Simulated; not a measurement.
# SrGaHSi, a composed functional: a self-consistent calculation at fixed positions

Program: an electronic-structure code (development build), plane waves with its own PAW datasets. The cell matches entry 4124020 of the Crystallography Open Database, at 1.020 times its volume per atom.

## Input

Lengths are in Å, energies in eV and positions fractional. Keys for the starting density, mixing and convergence are left out.

```yaml
crystal:
  lattice:
    - [2.108188, 3.651488, 0.0]
    - [-2.108188, 3.651488, 0.0]
    - [0.0, 0.0, 5.036275]
  atoms:
    - { symbol: Sr, position: [0.0, 0.0, 0.0] }
    - { symbol: Ga, position: [0.6667, 0.6666, 0.5494] }
    - { symbol: H, position: [0.6667, 0.6666, 0.9031] }
    - { symbol: Si, position: [0.3333, 0.3334, 0.4444] }
kpoints:
  mp_grid: { grid: [5, 5, 4], shift: [0.0, 0.0, 0.0] }
magnetization:
  spin_polarized: false
scf:
  occupations: { method: gaussian, width: 0.0717 }
  lower_state_search: "off"
hamiltonian:
  pseudopotentials: { kind: paw }
  xc: { exchange: rpw86, correlation: pbe }
basis:
  ecutwfc: 420
```

## Result

- Free energy: -8060.5960 eV per cell, -2015.1490 eV per atom (its zero depends on the PAW datasets)
- Energy extrapolated to zero smearing: -8060.5960 eV per cell
- Valence electrons: 28
- k-points at the start of the run: 33
- Spin: not polarised

Electrons near each atom are the smooth valence density's integral over a sphere (radii in Å: Sr 1.40, Ga 1.40, H 0.66, Si 1.40). The spheres may overlap, only waves up to 11 Å⁻¹ are summed, and the values aren't ionic charges.

| Atom | Electrons |
|---|---|
| Sr 1 | 8.03 |
| Ga 2 | 12.24 |
| H 3 | 0.69 |
| Si 4 | 3.34 |

Long-wave Fourier components of the smooth valence density, as its integral over the cell times exp(-iG·r), in electrons:

| h k l | d, Å | Re | Im |
|---|---|---|---|
| 0 0 1 | 5.036 | -5.19 | 3.01 |
| 0 1 0 | 3.651 | -0.72 | 7.81 |
| 1 0 0 | 3.651 | -0.71 | 7.82 |
| 1 1 0 | 3.651 | -0.71 | -7.82 |
| 0 1 1 | 2.956 | 5.93 | -7.43 |
| 0 1 -1 | 2.956 | 12.1 | -4.67 |
| 1 0 1 | 2.956 | 5.93 | -7.43 |
| 1 0 -1 | 2.956 | 12.1 | -4.67 |
| 1 1 1 | 2.956 | 12.1 | 4.67 |
| 1 1 -1 | 2.956 | 5.93 | 7.43 |
| 0 0 2 | 2.518 | 10.9 | -3.85 |
| 1 -1 0 | 2.108 | 10.4 | 0.00 |
| 1 2 0 | 2.108 | 10.4 | 0.00 |
| 2 1 0 | 2.108 | 10.4 | 0.00 |

This state isn't known to be the ground state.
